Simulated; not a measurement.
# GdSb, PBE: a self-consistent calculation at fixed positions

Program: an electronic-structure code (development build), plane waves with its own PAW datasets. The cell is a known structure type with other elements put in, then strained and with its atoms displaced. It was generated, and needn't be a real material.

## Input

Lengths are in Å, energies in eV and positions fractional. Keys for the starting density, mixing and convergence are left out.

```yaml
crystal:
  lattice:
    - [0.003392, 2.965781, 2.979303]
    - [2.967699, 0.002866, 2.979829]
    - [2.987636, 2.986244, -0.017071]
  atoms:
    - { symbol: Gd, position: [0.987543, 0.01195, 0.96609] }
    - { symbol: Sb, position: [0.42176, 0.498969, 0.467107] }
kpoints:
  mp_grid: { grid: [5, 5, 5], shift: [0.5, 0.5, 0.5] }
magnetization:
  spin_polarized: false
scf:
  occupations: { method: fermi_dirac }
  lower_state_search: "off"
hamiltonian:
  pseudopotentials: { kind: paw }
  xc: pbe
basis:
  ecutwfc: 420
```

## Result

- Free energy: -15811.2429 eV per cell, -7905.6215 eV per atom (its zero depends on the PAW datasets)
- Energy extrapolated to zero smearing: -15810.8282 eV per cell
- Valence electrons: 33
- k-points at the start of the run: 63
- Spin: not polarised

Electrons near each atom are the smooth valence density's integral over a sphere (radii in Å: Gd 1.40, Sb 1.40). The spheres may overlap, only waves up to 11 Å⁻¹ are summed, and the values aren't ionic charges.

| Atom | Electrons |
|---|---|
| Gd 1 | 15.98 |
| Sb 2 | 13.42 |

Long-wave Fourier components of the smooth valence density, as the integral over the cell of the density times exp(-iG·r), in electrons:

| h k l | d, Å | Re | Im |
|---|---|---|---|
| 0 0 1 | 3.463 | 1.72 | 0.44 |
| 1 1 1 | 3.436 | 3.87 | -3.95 |
| 0 1 0 | 3.432 | 1.73 | -0.94 |
| 1 0 0 | 3.431 | 2.91 | -3.79 |
| 1 1 0 | 2.988 | 18.2 | 4.29 |
| 0 1 1 | 2.976 | 19.0 | 3.31 |
| 1 0 1 | 2.974 | 16.7 | 8.69 |
| 1 0 -1 | 2.114 | 13.1 | 0.78 |
| 0 1 -1 | 2.114 | 12.9 | -3.27 |
| 1 1 2 | 2.112 | 10.3 | 7.88 |
| 1 2 1 | 2.103 | 11.7 | 5.03 |
| 2 1 1 | 2.102 | 9.06 | 7.80 |
| 1 -1 0 | 2.096 | 12.4 | 3.94 |
| 1 1 -1 | 1.807 | 0.59 | -2.60 |

This state isn't known to be the ground state. Spin polarisation was switched off, and a magnetic state may lie much lower.
